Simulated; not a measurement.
# C4H2Hg4, Hartree-Fock: a self-consistent calculation at fixed positions

Program: an electronic-structure code (development build), plane waves with its own PAW datasets. The cell is a known structure type with other elements put in, at an estimated volume. It was generated, and needn't be a real material.

## Input

Lengths are in Å, energies in eV and positions fractional. Keys for the starting density, mixing and convergence are left out.

```yaml
crystal:
  lattice:
    - [4.098676, 0.0, 0.0]
    - [0.0, 4.098676, 0.0]
    - [0.0, 0.0, 8.497744]
  atoms:
    - { symbol: C, position: [0.173, 0.5, 0.25] }
    - { symbol: C, position: [0.5, 0.827, 0.75] }
    - { symbol: C, position: [0.827, 0.5, 0.25] }
    - { symbol: C, position: [0.5, 0.173, 0.75] }
    - { symbol: H, position: [0.0, 0.0, 0.0] }
    - { symbol: H, position: [0.0, 0.0, 0.5] }
    - { symbol: Hg, position: [0.5, 0.226, 0.25] }
    - { symbol: Hg, position: [0.226, 0.5, 0.75] }
    - { symbol: Hg, position: [0.5, 0.774, 0.25] }
    - { symbol: Hg, position: [0.774, 0.5, 0.75] }
kpoints:
  mp_grid: { grid: [3, 3, 1], shift: [0, 0, 0] }
magnetization:
  spin_polarized: false
scf:
  occupations: { method: fermi_dirac }
hamiltonian:
  pseudopotentials: { kind: paw }
  xc: hf
basis:
  ecutwfc: 420
```

## Result

The hybrid ran on the mesh above. Its free energy and density were then corrected to a 5×5×2 mesh, by adding the change that a PBE run showed between the two meshes.

- Free energy: -55670.3637 eV per cell, -5567.0364 eV per atom (its zero depends on the PAW datasets)
- Valence electrons: 98
- k-points at the start of the run: 3
- Spin: not polarised

Electrons near each atom are the smooth valence density's integral over a sphere (radii in Å: C 1.06, H 0.66, Hg 1.40). The spheres may overlap, only waves up to 11 Å⁻¹ are summed, and the values aren't ionic charges.

| Atom | Electrons |
|---|---|
| C 1 | 4.89 |
| C 2 | 4.89 |
| C 3 | 4.89 |
| C 4 | 4.89 |
| H 5 | 0.56 |
| H 6 | 0.56 |
| Hg 7 | 21.59 |
| Hg 8 | 21.59 |
| Hg 9 | 21.59 |
| Hg 10 | 21.59 |

Long-wave Fourier components of the smooth valence density, as its integral over the cell times exp(-iG·r), in electrons:

| h k l | d, Å | Re | Im |
|---|---|---|---|
| 0 0 2 | 4.249 | -71.8 | 0.00 |
| 0 1 0 | 4.099 | -26.7 | 0.00 |
| 1 0 0 | 4.099 | -26.7 | 0.00 |
| 0 1 1 | 3.692 | 0.00 | -24.8 |
| 0 1 -1 | 3.692 | 0.00 | 24.8 |
| 1 0 1 | 3.692 | 0.00 | 24.8 |
| 1 0 -1 | 3.692 | 0.00 | -24.8 |
| 0 1 2 | 2.950 | 24.9 | 0.00 |
| 0 1 -2 | 2.950 | 24.9 | 0.00 |
| 1 0 2 | 2.950 | 24.9 | 0.00 |
| 1 0 -2 | 2.950 | 24.9 | 0.00 |
| 1 1 0 | 2.898 | -10.2 | 0.00 |
| 1 -1 0 | 2.898 | -10.2 | 0.00 |
| 1 1 2 | 2.394 | 10.3 | 0.00 |

This state isn't known to be the ground state.
